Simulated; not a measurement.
# TlPd3, a composed functional: a self-consistent calculation at fixed positions

Program: an electronic-structure code (development build), plane waves with its own PAW datasets. The cell is a slab in vacuum. It was generated, and needn't be a real material.

## Input

Lengths are in Å, energies in eV and positions fractional. Keys for the starting density, mixing and convergence are left out.

```yaml
crystal:
  lattice:
    - [4.707167, 0.0, 0.0]
    - [-1.172409, 4.490824, 0.0]
    - [0.0, 0.0, 18.5059509]
  atoms:
    - { symbol: Tl, position: [0.330396, 0.590118, 0.54068829] }
    - { symbol: Pd, position: [0.910448, 0.646409, 0.45931171] }
    - { symbol: Pd, position: [0.338015, 0.147949, 0.46007733] }
    - { symbol: Pd, position: [0.883104, 0.097143, 0.53648895] }
kpoints:
  mp_grid: { grid: [4, 4, 1], shift: [0.5, 0.0, 0.0] }
magnetization:
  spin_polarized: false
scf:
  occupations: { method: fermi_dirac }
  lower_state_search: "off"
hamiltonian:
  pseudopotentials: { kind: paw }
  xc: { exchange: slater, correlation: lda }
efield:
  axis: 3
  dipole_correction: true
  amplitude: 0.156
basis:
  ecutwfc: 420
```

## Result

- Free energy: -31676.0681 eV per cell, -7919.0170 eV per atom (its zero depends on the PAW datasets)
- Energy extrapolated to zero smearing: -31675.9877 eV per cell
- Valence electrons: 67
- k-points at the start of the run: 8
- Spin: not polarised

Electrons near each atom are the smooth valence density's integral over a sphere (radii in Å: Tl 1.40, Pd 1.40). The spheres may overlap, only waves up to 11 Å⁻¹ are summed, and the values aren't ionic charges.

| Atom | Electrons |
|---|---|
| Tl 1 | 11.40 |
| Pd 2 | 17.19 |
| Pd 3 | 17.21 |
| Pd 4 | 17.19 |

Long-wave Fourier components of the smooth valence density, as its integral over the cell times exp(-iG·r), in electrons:

| h k l | d, Å | Re | Im |
|---|---|---|---|
| 0 0 1 | 18.506 | -64.1 | -1.68 |
| 0 0 2 | 9.253 | 55.8 | 3.19 |
| 0 0 3 | 6.169 | -43.8 | -4.36 |
| 0 0 4 | 4.627 | 29.9 | 5.08 |
| 1 0 0 | 4.554 | 11.1 | -3.19 |
| 0 1 0 | 4.491 | 3.91 | -3.40 |
| 1 0 1 | 4.423 | -11.9 | 3.04 |
| 1 0 -1 | 4.423 | -9.42 | 2.89 |
| 0 1 1 | 4.364 | -3.21 | 4.11 |
| 0 1 -1 | 4.364 | -4.51 | 2.57 |
| 1 0 2 | 4.086 | 11.9 | -2.56 |
| 1 0 -2 | 4.086 | 7.11 | -2.14 |
| 0 1 2 | 4.040 | 2.43 | -4.69 |
| 0 1 -2 | 4.040 | 4.95 | -1.66 |

This state isn't known to be the ground state.
